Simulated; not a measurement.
# O10RbNb3Sr2, PBE: a self-consistent calculation at fixed positions

Program: an electronic-structure code (development build), plane waves with its own PAW datasets. The cell is disordered. It was generated, and needn't be a real material.

## Input

Lengths are in Å, energies in eV and positions fractional. Keys for the starting density, mixing and convergence are left out.

```yaml
crystal:
  lattice:
    - [5.55432, 0.147736, -0.137647]
    - [-0.063187, 7.306562, 0.754834]
    - [0.954151, 0.860659, 6.278017]
  atoms:
    - { symbol: O, position: [0.422919, 0.9374, 0.169269] }
    - { symbol: O, position: [0.365022, 0.205023, 0.00977] }
    - { symbol: O, position: [0.244836, 0.34019, 0.538652] }
    - { symbol: O, position: [0.235869, 0.853369, 0.004969] }
    - { symbol: O, position: [0.80888, 0.485953, 0.661699] }
    - { symbol: O, position: [0.26485, 0.089749, 0.788328] }
    - { symbol: Rb, position: [0.721051, 0.946689, 0.794749] }
    - { symbol: O, position: [0.097966, 0.275151, 0.89571] }
    - { symbol: O, position: [0.432721, 0.374981, 0.7273] }
    - { symbol: Nb, position: [0.727561, 0.722841, 0.30909] }
    - { symbol: Nb, position: [0.040946, 0.053918, 0.284902] }
    - { symbol: Nb, position: [0.530025, 0.179376, 0.339391] }
    - { symbol: Sr, position: [0.167239, 0.490784, 0.148905] }
    - { symbol: Sr, position: [0.243932, 0.716903, 0.624604] }
    - { symbol: O, position: [0.783054, 0.396572, 0.433623] }
    - { symbol: O, position: [0.801519, 0.209844, 0.016622] }
kpoints:
  mp_grid: { grid: [3, 3, 3], shift: [0.5, 0.5, 0.5] }
magnetization:
  spin_polarized: false
scf:
  occupations: { method: fermi_dirac, width: 0.0518 }
  lower_state_search: "off"
hamiltonian:
  pseudopotentials: { kind: paw }
  xc: pbe
basis:
  ecutwfc: 420
```

## Result

- Free energy: -29657.5042 eV per cell, -1853.5940 eV per atom (its zero depends on the PAW datasets)
- Energy extrapolated to zero smearing: -29657.4323 eV per cell
- Valence electrons: 128
- k-points at the start of the run: 14
- Spin: not polarised

Electrons near each atom are the smooth valence density's integral over a sphere (radii in Å: O 0.95, Rb 1.40, Nb 1.40, Sr 1.40). The spheres may overlap, only waves up to 11 Å⁻¹ are summed, and the values aren't ionic charges.

| Atom | Electrons |
|---|---|
| O 1 | 5.49 |
| O 2 | 5.44 |
| O 3 | 5.41 |
| O 4 | 5.41 |
| O 5 | 5.31 |
| O 6 | 5.30 |
| Rb 7 | 7.54 |
| O 8 | 5.37 |
| O 9 | 5.32 |
| Nb 10 | 11.05 |
| Nb 11 | 11.09 |
| Nb 12 | 11.05 |
| Sr 13 | 8.14 |
| Sr 14 | 8.07 |
| O 15 | 5.45 |
| O 16 | 5.43 |

Long-wave Fourier components of the smooth valence density, as its integral over the cell times exp(-iG·r), in electrons:

| h k l | d, Å | Re | Im |
|---|---|---|---|
| 0 1 0 | 7.143 | 9.11 | -18.4 |
| 0 0 1 | 6.181 | -0.18 | -11.5 |
| 1 0 0 | 5.512 | -2.72 | -10.3 |
| 0 1 1 | 5.328 | 15.9 | -13.4 |
| 1 0 1 | 4.403 | 11.1 | -12.3 |
| 1 -1 0 | 4.396 | 1.30 | -6.56 |
| 1 1 0 | 4.332 | -10.7 | -1.61 |
| 0 1 -1 | 4.213 | 10.9 | 4.37 |
| 1 1 1 | 4.036 | -3.60 | 0.87 |
| 1 0 -1 | 3.874 | -5.07 | -10.5 |
| 1 -1 -1 | 3.654 | -2.95 | 6.74 |
| 0 2 0 | 3.571 | -6.41 | 3.06 |
| 1 -1 1 | 3.514 | -6.76 | 7.64 |
| 0 2 1 | 3.461 | -12.4 | 1.07 |

This state isn't known to be the ground state.
